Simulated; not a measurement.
# Sn3Au3Mg3, a composed functional: a self-consistent calculation at fixed positions

Program: an electronic-structure code (development build), plane waves with its own PAW datasets. The cell is a slab in vacuum. It was generated, and needn't be a real material.

## Input

Lengths are in Å, energies in eV and positions fractional. Keys for the starting density, mixing and convergence are left out.

```yaml
crystal:
  lattice:
    - [4.545483, 0.0, 0.0]
    - [2.257456, -3.923577, 0.0]
    - [0.0, 0.0, 19.32111]
  atoms:
    - { symbol: Sn, position: [0.072553, 0.102087, 0.049413] }
    - { symbol: Sn, position: [0.412053, 0.418404, 0.238885] }
    - { symbol: Sn, position: [0.748288, 0.772194, 0.431603] }
    - { symbol: Au, position: [0.444725, 0.412573, 0.097814] }
    - { symbol: Au, position: [0.779925, 0.728065, 0.289521] }
    - { symbol: Au, position: [0.094634, 0.028919, 0.485736] }
    - { symbol: Mg, position: [0.752553, 0.738037, 0.146095] }
    - { symbol: Mg, position: [0.077684, 0.090808, 0.328318] }
    - { symbol: Mg, position: [0.454509, 0.391366, 0.530626] }
kpoints:
  mp_grid: { grid: [5, 5, 1], shift: [0.0, 0.0, 0.0] }
magnetization:
  spin_polarized: false
scf:
  occupations: { method: cold, width: 0.0177 }
  lower_state_search: "off"
hamiltonian:
  pseudopotentials: { kind: paw }
  xc:
    exchange: { pbe: { weight: 1.0, kappa: 1.189, mu: 0.1661 } }
    correlation: pbe
basis:
  ecutwfc: 420
```

## Result

- Free energy: -62903.9147 eV per cell, -6989.3239 eV per atom (its zero depends on the PAW datasets)
- Energy extrapolated to zero smearing: -62903.9145 eV per cell
- Valence electrons: 129
- k-points at the start of the run: 13
- Spin: not polarised

Electrons near each atom are the smooth valence density's integral over a sphere (radii in Å: Sn 1.40, Au 1.40, Mg 1.40). The spheres may overlap, only waves up to 11 Å⁻¹ are summed, and the values aren't ionic charges.

| Atom | Electrons |
|---|---|
| Sn 1 | 12.19 |
| Sn 2 | 12.33 |
| Sn 3 | 12.29 |
| Au 4 | 17.99 |
| Au 5 | 18.05 |
| Au 6 | 17.95 |
| Mg 7 | 8.99 |
| Mg 8 | 8.98 |
| Mg 9 | 8.85 |

Long-wave Fourier components of the smooth valence density, as its integral over the cell times exp(-iG·r), in electrons:

| h k l | d, Å | Re | Im |
|---|---|---|---|
| 0 0 1 | 19.321 | -14.8 | -69.0 |
| 0 0 2 | 9.661 | 15.3 | -9.50 |
| 0 0 3 | 6.440 | -15.1 | -15.6 |
| 0 0 4 | 4.830 | 19.2 | -23.3 |
| 1 0 0 | 3.940 | 0.99 | 3.55 |
| 1 1 0 | 3.927 | 4.72 | 2.10 |
| 0 1 0 | 3.924 | 0.52 | 1.86 |
| 0 0 5 | 3.864 | -41.6 | -18.5 |
| 1 0 1 | 3.861 | -0.18 | -2.03 |
| 1 0 -1 | 3.861 | -22.1 | -6.34 |
| 1 1 1 | 3.848 | 8.10 | 15.7 |
| 1 1 -1 | 3.848 | -1.85 | -2.75 |
| 0 1 1 | 3.845 | -5.18 | -3.37 |
| 0 1 -1 | 3.845 | -24.8 | -16.7 |

This state isn't known to be the ground state.
